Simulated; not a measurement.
# O4Ca, r2SCAN: a self-consistent calculation at fixed positions

Program: an electronic-structure code (development build), plane waves with its own PAW datasets. The system is an isolated atom, molecule or cluster in a periodic box.

## Input

Lengths are in Å, energies in eV and positions fractional. Keys for the starting density, mixing and convergence are left out.

```yaml
crystal:
  lattice:
    - [15.336481, 0.0, 0.0]
    - [0.0, 14.334446, 0.0]
    - [0.0, 0.0, 13.785721]
  atoms:
    - { symbol: O, position: [0.55331788, 0.608877497, 0.468418454] }
    - { symbol: O, position: [0.609021254, 0.471163336, 0.593309317] }
    - { symbol: Ca, position: [0.490206538, 0.460520272, 0.474195384] }
    - { symbol: O, position: [0.365567847, 0.391122503, 0.457582208] }
    - { symbol: O, position: [0.634432153, 0.465432795, 0.406690683] }
kpoints:
  mp_grid: { grid: [1, 1, 1], shift: [0.0, 0.0, 0.0] }
magnetization:
  spin_polarized: false
scf:
  occupations: { method: fermi_dirac }
  lower_state_search: "off"
hamiltonian:
  pseudopotentials: { kind: paw }
  xc: r2scan
basis:
  ecutwfc: 500
```

## Result

- Free energy: -4077.6295 eV per cell, -815.5259 eV per atom (its zero depends on the PAW datasets)
- Energy extrapolated to zero smearing: -4077.3107 eV per cell
- Valence electrons: 34
- k-points at the start of the run: 1
- Spin: not polarised

Electrons near each atom are the smooth valence density's integral over a sphere (radii in Å: O 0.95, Ca 1.40). The spheres may overlap, only waves up to 11 Å⁻¹ are summed, and the values aren't ionic charges.

| Atom | Electrons |
|---|---|
| O 1 | 5.17 |
| O 2 | 5.15 |
| Ca 3 | 8.48 |
| O 4 | 5.29 |
| O 5 | 5.15 |

Long-wave Fourier components of the smooth valence density, as its integral over the cell times exp(-iG·r), in electrons:

| h k l | d, Å | Re | Im |
|---|---|---|---|
| 1 0 0 | 15.336 | -27.5 | 5.26 |
| 0 1 0 | 14.334 | -30.1 | -4.64 |
| 0 0 1 | 13.786 | -30.8 | -4.26 |
| 1 1 0 | 10.472 | 21.7 | -2.84 |
| 1 -1 0 | 10.472 | 27.0 | -8.40 |
| 1 0 1 | 10.252 | 24.6 | -0.71 |
| 1 0 -1 | 10.252 | 25.7 | -7.13 |
| 0 1 1 | 9.936 | 26.4 | 7.54 |
| 0 1 -1 | 9.936 | 27.9 | 0.58 |
| 1 1 1 | 8.339 | -18.7 | 0.16 |
| 1 1 -1 | 8.339 | -20.1 | 3.63 |
| 1 -1 1 | 8.339 | -24.9 | 3.20 |
| 1 -1 -1 | 8.339 | -25.0 | 10.2 |
| 2 0 0 | 7.668 | 12.5 | -8.26 |

This state isn't known to be the ground state.
